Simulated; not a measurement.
# Ni2Cl2O6, r2SCAN: a self-consistent calculation at fixed positions

Program: an electronic-structure code (development build), plane waves with its own PAW datasets. The cell is a known structure type with other elements put in, at an estimated volume. It was generated, and needn't be a real material.

## Input

Lengths are in Å, energies in eV and positions fractional. Keys for the starting density, mixing and convergence are left out.

```yaml
crystal:
  lattice:
    - [5.28060373, 0.0, 0.0]
    - [-2.64030137, 4.57314464, 0.0]
    - [-2.64030137, 1.52438155, 5.65232334]
  atoms:
    - { symbol: Ni, position: [0.0, 0.0, 0.0] }
    - { symbol: Ni, position: [0.5, 0.5, 0.5] }
    - { symbol: Cl, position: [0.25, 0.75, 0.75] }
    - { symbol: Cl, position: [0.75, 0.25, 0.25] }
    - { symbol: O, position: [0.5261, 0.75, 0.75] }
    - { symbol: O, position: [0.25, 0.0261, 0.75] }
    - { symbol: O, position: [0.9739, 0.4739, 0.75] }
    - { symbol: O, position: [0.4739, 0.25, 0.25] }
    - { symbol: O, position: [0.75, 0.9739, 0.25] }
    - { symbol: O, position: [0.0261, 0.5261, 0.25] }
kpoints:
  mp_grid: { grid: [4, 4, 3], shift: [0.0, 0.0, 0.0] }
magnetization:
  spin_polarized: false
scf:
  occupations: { method: tetrahedron }
  lower_state_search: "off"
hamiltonian:
  pseudopotentials: { kind: paw }
  xc: r2scan
basis:
  ecutwfc: 500
```

## Result

- Free energy: -17244.3910 eV per cell, -1724.4391 eV per atom (its zero depends on the PAW datasets)
- Valence electrons: 86
- k-points at the start of the run: 17
- Spin: not polarised

Electrons near each atom are the smooth valence density's integral over a sphere (radii in Å: Ni 1.38, Cl 1.28, O 0.95). The spheres may overlap, only waves up to 11 Å⁻¹ are summed, and the values aren't ionic charges.

| Atom | Electrons |
|---|---|
| Ni 1 | 16.91 |
| Ni 2 | 16.91 |
| Cl 3 | 9.49 |
| Cl 4 | 9.49 |
| O 5 | 5.90 |
| O 6 | 5.90 |
| O 7 | 5.90 |
| O 8 | 5.90 |
| O 9 | 5.90 |
| O 10 | 5.90 |

Long-wave Fourier components of the smooth valence density, as its integral over the cell times exp(-iG·r), in electrons:

| h k l | d, Å | Re | Im |
|---|---|---|---|
| 0 1 1 | 4.025 | 14.6 | 0.00 |
| 1 0 -1 | 4.025 | 14.6 | 0.00 |
| 1 -1 0 | 4.025 | 14.6 | 0.00 |
| 0 1 -1 | 3.109 | 40.2 | 0.00 |
| 1 0 1 | 3.109 | 40.2 | 0.00 |
| 1 -1 -2 | 3.109 | 40.2 | 0.00 |
| 0 0 2 | 2.826 | -4.29 | 0.00 |
| 1 -2 -1 | 2.640 | 20.6 | 0.00 |
| 1 1 0 | 2.640 | 20.6 | 0.00 |
| 2 -1 -1 | 2.640 | 20.6 | 0.00 |
| 1 1 1 | 2.392 | 17.0 | 0.00 |
| 1 1 -1 | 2.392 | -17.0 | 0.00 |
| 1 -2 0 | 2.392 | 17.0 | 0.00 |
| 1 -2 -2 | 2.392 | -17.0 | 0.00 |

This state isn't known to be the ground state.
